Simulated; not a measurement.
# Ru2Zn2O8, PBE: a self-consistent calculation at fixed positions

Program: an electronic-structure code (development build), plane waves with its own PAW datasets. The cell is a known structure type with other elements put in, then strained and with its atoms displaced. It was generated, and needn't be a real material.

## Input

Lengths are in Å, energies in eV and positions fractional. Keys for the starting density, mixing and convergence are left out.

```yaml
crystal:
  lattice:
    - [4.597876, 0.079381, -0.043089]
    - [0.096794, 5.569591, 0.021471]
    - [-0.097124, 0.017604, 4.780404]
  atoms:
    - { symbol: Ru, position: [0.998927, 0.214634, 0.22747] }
    - { symbol: Ru, position: [0.015, 0.804141, 0.720716] }
    - { symbol: Zn, position: [0.523081, 0.674968, 0.279538] }
    - { symbol: Zn, position: [0.51414, 0.340998, 0.751967] }
    - { symbol: O, position: [0.242266, 0.115526, 0.940913] }
    - { symbol: O, position: [0.819061, 0.093313, 0.618057] }
    - { symbol: O, position: [0.744875, 0.893487, 0.044327] }
    - { symbol: O, position: [0.214678, 0.888954, 0.445566] }
    - { symbol: O, position: [0.215935, 0.355852, 0.436003] }
    - { symbol: O, position: [0.721559, 0.389882, 0.109187] }
    - { symbol: O, position: [0.739308, 0.640162, 0.569591] }
    - { symbol: O, position: [0.242154, 0.652077, 0.926765] }
kpoints:
  mp_grid: { grid: [4, 3, 4], shift: [0.0, 0.5, 0.5] }
magnetization:
  spin_polarized: false
scf:
  occupations: { method: fermi_dirac }
  lower_state_search: "off"
hamiltonian:
  pseudopotentials: { kind: paw }
  xc: pbe
basis:
  ecutwfc: 420
```

## Result

- Free energy: -22921.3169 eV per cell, -1910.1097 eV per atom (its zero depends on the PAW datasets)
- Energy extrapolated to zero smearing: -22921.1880 eV per cell
- Valence electrons: 104
- k-points at the start of the run: 24
- Spin: not polarised

Electrons near each atom are the smooth valence density's integral over a sphere (radii in Å: Ru 1.40, Zn 1.40, O 0.95). The spheres may overlap, only waves up to 11 Å⁻¹ are summed, and the values aren't ionic charges.

| Atom | Electrons |
|---|---|
| Ru 1 | 16.95 |
| Ru 2 | 17.53 |
| Zn 3 | 12.47 |
| Zn 4 | 11.68 |
| O 5 | 5.65 |
| O 6 | 5.70 |
| O 7 | 5.59 |
| O 8 | 5.83 |
| O 9 | 5.92 |
| O 10 | 5.91 |
| O 11 | 5.94 |
| O 12 | 5.90 |

Long-wave Fourier components of the smooth valence density, as its integral over the cell times exp(-iG·r), in electrons:

| h k l | d, Å | Re | Im |
|---|---|---|---|
| 0 1 0 | 5.567 | 0.03 | 1.25 |
| 0 0 1 | 4.779 | -1.90 | 1.51 |
| 1 0 0 | 4.594 | 8.45 | 1.04 |
| 0 1 1 | 3.641 | -5.60 | -1.68 |
| 0 1 -1 | 3.612 | 7.83 | -7.81 |
| 1 1 0 | 3.605 | 16.8 | -3.97 |
| 1 -1 0 | 3.484 | 18.0 | -0.23 |
| 1 0 -1 | 3.362 | -3.67 | -0.22 |
| 1 0 1 | 3.264 | -1.07 | 1.43 |
| 1 1 -1 | 2.904 | 32.2 | -4.10 |
| 1 1 1 | 2.853 | -31.8 | 5.68 |
| 1 -1 -1 | 2.853 | -31.7 | 0.72 |
| 0 2 0 | 2.784 | -21.4 | 2.84 |
| 1 -1 1 | 2.779 | 23.4 | 0.88 |

This state isn't known to be the ground state.
